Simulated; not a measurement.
# Na8O16Cr4, r2SCAN: a self-consistent calculation at fixed positions

Program: an electronic-structure code (development build), plane waves with its own PAW datasets. The cell is disordered. It was generated, and needn't be a real material.

## Input

Lengths are in Å, energies in eV and positions fractional. Keys for the starting density, mixing and convergence are left out.

```yaml
crystal:
  lattice:
    - [7.26376, -0.348329, -0.204137]
    - [-0.152254, 8.339058, -0.420231]
    - [-0.235886, -1.545206, 6.572228]
  atoms:
    - { symbol: Na, position: [0.961331, 0.974831, 0.746142] }
    - { symbol: Na, position: [0.002916, 0.648313, 0.101966] }
    - { symbol: Na, position: [0.6349, 0.750919, 0.80443] }
    - { symbol: Na, position: [0.164677, 0.005568, 0.168163] }
    - { symbol: O, position: [0.654515, 0.046304, 0.693868] }
    - { symbol: O, position: [0.241168, 0.750417, 0.468268] }
    - { symbol: O, position: [0.28418, 0.041523, 0.599854] }
    - { symbol: O, position: [0.837516, 0.899838, 0.106845] }
    - { symbol: O, position: [0.897862, 0.737526, 0.445927] }
    - { symbol: O, position: [0.620261, 0.511419, 0.098979] }
    - { symbol: O, position: [0.366732, 0.497772, 0.123943] }
    - { symbol: O, position: [0.273846, 0.04241, 0.859984] }
    - { symbol: O, position: [0.418464, 0.503247, 0.605258] }
    - { symbol: O, position: [0.528093, 0.469646, 0.837192] }
    - { symbol: O, position: [0.086759, 0.116049, 0.510812] }
    - { symbol: O, position: [0.434807, 0.654214, 0.017851] }
    - { symbol: O, position: [0.251029, 0.819058, 0.745482] }
    - { symbol: O, position: [0.447245, 0.948055, 0.720791] }
    - { symbol: O, position: [0.535055, 0.464494, 0.324262] }
    - { symbol: O, position: [0.845733, 0.094971, 0.468392] }
    - { symbol: Na, position: [0.171657, 0.388703, 0.336115] }
    - { symbol: Na, position: [0.799965, 0.318631, 0.856156] }
    - { symbol: Na, position: [0.209431, 0.357464, 0.780632] }
    - { symbol: Na, position: [0.562543, 0.79413, 0.367917] }
    - { symbol: Cr, position: [0.468908, 0.244058, 0.043059], spin: -3.0 }
    - { symbol: Cr, position: [0.511835, 0.204509, 0.521123], spin: 3.0 }
    - { symbol: Cr, position: [0.792629, 0.249838, 0.253248], spin: 3.0 }
    - { symbol: Cr, position: [0.877353, 0.521689, 0.583444], spin: -3.0 }
kpoints:
  mp_grid: { grid: [3, 3, 3], shift: [0.0, 0.5, 0.0] }
magnetization:
  spin_polarized: true
scf:
  occupations: { method: fermi_dirac }
hamiltonian:
  pseudopotentials: { kind: paw }
  xc: r2scan
basis:
  ecutwfc: 500
```

## Result

- Free energy: -34488.0908 eV per cell, -1231.7175 eV per atom (its zero depends on the PAW datasets)
- Energy extrapolated to zero smearing: -34487.9830 eV per cell
- Valence electrons: 224
- k-points at the start of the run: 14
- Spin: collinear

Electrons near each atom are the smooth valence density's integral over a sphere (radii in Å: Na 1.40, O 0.95, Cr 1.40). The spheres may overlap, only waves up to 11 Å⁻¹ are summed, and the values aren't ionic charges. The spin moments are the program's own, from other spheres that don't overlap.

| Atom | Electrons | Spin moment, μB |
|---|---|---|
| Na 1 | 8.36 | 0.00 |
| Na 2 | 8.22 | -0.01 |
| Na 3 | 8.31 | -0.01 |
| Na 4 | 8.31 | -0.01 |
| O 5 | 5.51 | -0.13 |
| O 6 | 5.29 | 0.62 |
| O 7 | 5.44 | -0.76 |
| O 8 | 5.37 | -0.74 |
| O 9 | 5.38 | 0.77 |
| O 10 | 5.43 | -0.52 |
| O 11 | 5.47 | -0.35 |
| O 12 | 5.55 | -0.41 |
| O 13 | 5.40 | -0.03 |
| O 14 | 5.43 | -0.37 |
| O 15 | 5.47 | -0.09 |
| O 16 | 5.36 | -0.83 |
| O 17 | 5.35 | 0.12 |
| O 18 | 5.46 | -0.64 |
| O 19 | 5.38 | -0.25 |
| O 20 | 5.39 | -0.64 |
| Na 21 | 8.34 | 0.00 |
| Na 22 | 8.43 | 0.00 |
| Na 23 | 8.38 | -0.01 |
| Na 24 | 8.23 | 0.00 |
| Cr 25 | 13.02 | -3.28 |
| Cr 26 | 12.78 | 3.37 |
| Cr 27 | 12.91 | 3.40 |
| Cr 28 | 12.87 | -3.59 |

Long-wave Fourier components of the smooth valence density, as its integral over the cell times exp(-iG·r), in electrons:

| h k l | d, Å | Re | Im |
|---|---|---|---|
| 0 1 0 | 7.998 | -3.78 | -18.7 |
| 1 0 0 | 7.241 | -20.6 | 3.83 |
| 0 0 1 | 6.475 | -13.4 | 9.36 |
| 0 1 -1 | 5.910 | -4.71 | -13.0 |
| 1 -1 0 | 5.601 | 9.42 | -17.1 |
| 1 1 0 | 5.161 | 13.6 | 1.77 |
| 1 0 -1 | 5.009 | -17.0 | 3.99 |
| 1 0 1 | 4.663 | -4.32 | -9.76 |
| 1 1 -1 | 4.590 | 0.60 | 16.9 |
| 1 -1 1 | 4.567 | 18.3 | -7.18 |
| 0 1 1 | 4.457 | -13.6 | 15.5 |
| 0 2 0 | 3.999 | 3.05 | 1.06 |
| 1 -1 -1 | 3.968 | 10.0 | -1.61 |
| 0 2 -1 | 3.932 | 3.51 | -9.66 |

This state isn't known to be the ground state.
